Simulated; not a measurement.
# La4Bi4, PBE with spin-orbit coupling: a self-consistent calculation at fixed positions

Program: an electronic-structure code (development build), plane waves with its own PAW datasets. The cell is strained, with displaced atoms. It was generated, and needn't be a real material.

## Input

Lengths are in Å, energies in eV and positions fractional. Keys for the starting density, mixing and convergence are left out.

```yaml
crystal:
  lattice:
    - [-3.14918, 6.398407, 3.202804]
    - [3.166041, -3.184734, 6.393531]
    - [3.212511, 3.230936, -0.000134]
  atoms:
    - { symbol: La, position: [0.99935, 0.986766, 0.0015] }
    - { symbol: La, position: [0.022803, 0.52002, 0.503504] }
    - { symbol: La, position: [0.494445, 0.735366, 0.784798] }
    - { symbol: La, position: [0.494449, 0.247528, 0.292452] }
    - { symbol: Bi, position: [0.232415, 0.354885, 0.863419] }
    - { symbol: Bi, position: [0.245102, 0.880362, 0.36853] }
    - { symbol: Bi, position: [0.727423, 0.122421, 0.687803] }
    - { symbol: Bi, position: [0.738492, 0.666733, 0.172483] }
kpoints:
  mp_grid: { grid: [3, 3, 4], shift: [0.0, 0.0, 0.5] }
magnetization:
  noncollinear: true
  spin_orbit: true
scf:
  occupations: { method: fermi_dirac }
hamiltonian:
  pseudopotentials: { kind: paw_fr }
  xc: pbe
basis:
  ecutwfc: 420
```

## Result

- Free energy: -74782.0180 eV per cell, -9347.7523 eV per atom (its zero depends on the PAW datasets)
- Energy extrapolated to zero smearing: -74781.9891 eV per cell
- Valence electrons: 104
- k-points at the start of the run: 18
- Spin: spinor wavefunctions, with every site's spin moment under 0.01 μB

Electrons near each atom are the smooth valence density's integral over a sphere (radii in Å: La 1.40, Bi 1.40). The spheres may overlap, only waves up to 11 Å⁻¹ are summed, and the values aren't ionic charges.

| Atom | Electrons |
|---|---|
| La 1 | 8.31 |
| La 2 | 8.22 |
| La 3 | 8.28 |
| La 4 | 8.26 |
| Bi 5 | 13.18 |
| Bi 6 | 13.20 |
| Bi 7 | 13.11 |
| Bi 8 | 13.19 |

Long-wave Fourier components of the smooth valence density, as its integral over the cell times exp(-iG·r), in electrons:

| h k l | d, Å | Re | Im |
|---|---|---|---|
| 0 1 0 | 7.702 | 3.92 | 2.73 |
| 1 0 0 | 7.360 | -1.06 | -1.95 |
| 1 -1 0 | 5.833 | 2.71 | 1.02 |
| 1 1 0 | 4.924 | -3.74 | 3.34 |
| 1 0 1 | 4.358 | 1.01 | 2.19 |
| 0 0 1 | 4.347 | 0.40 | 0.85 |
| 1 -1 1 | 3.881 | -3.61 | 2.55 |
| 0 1 1 | 3.864 | 11.3 | -0.34 |
| 0 2 0 | 3.851 | -6.74 | -0.69 |
| 0 1 -1 | 3.711 | -16.9 | -0.91 |
| 1 1 1 | 3.711 | -15.8 | 0.71 |
| 2 0 0 | 3.680 | -16.7 | -7.56 |
| 1 -2 0 | 3.675 | -15.5 | -7.16 |
| 2 -1 0 | 3.562 | -1.51 | 1.01 |

This state isn't known to be the ground state.
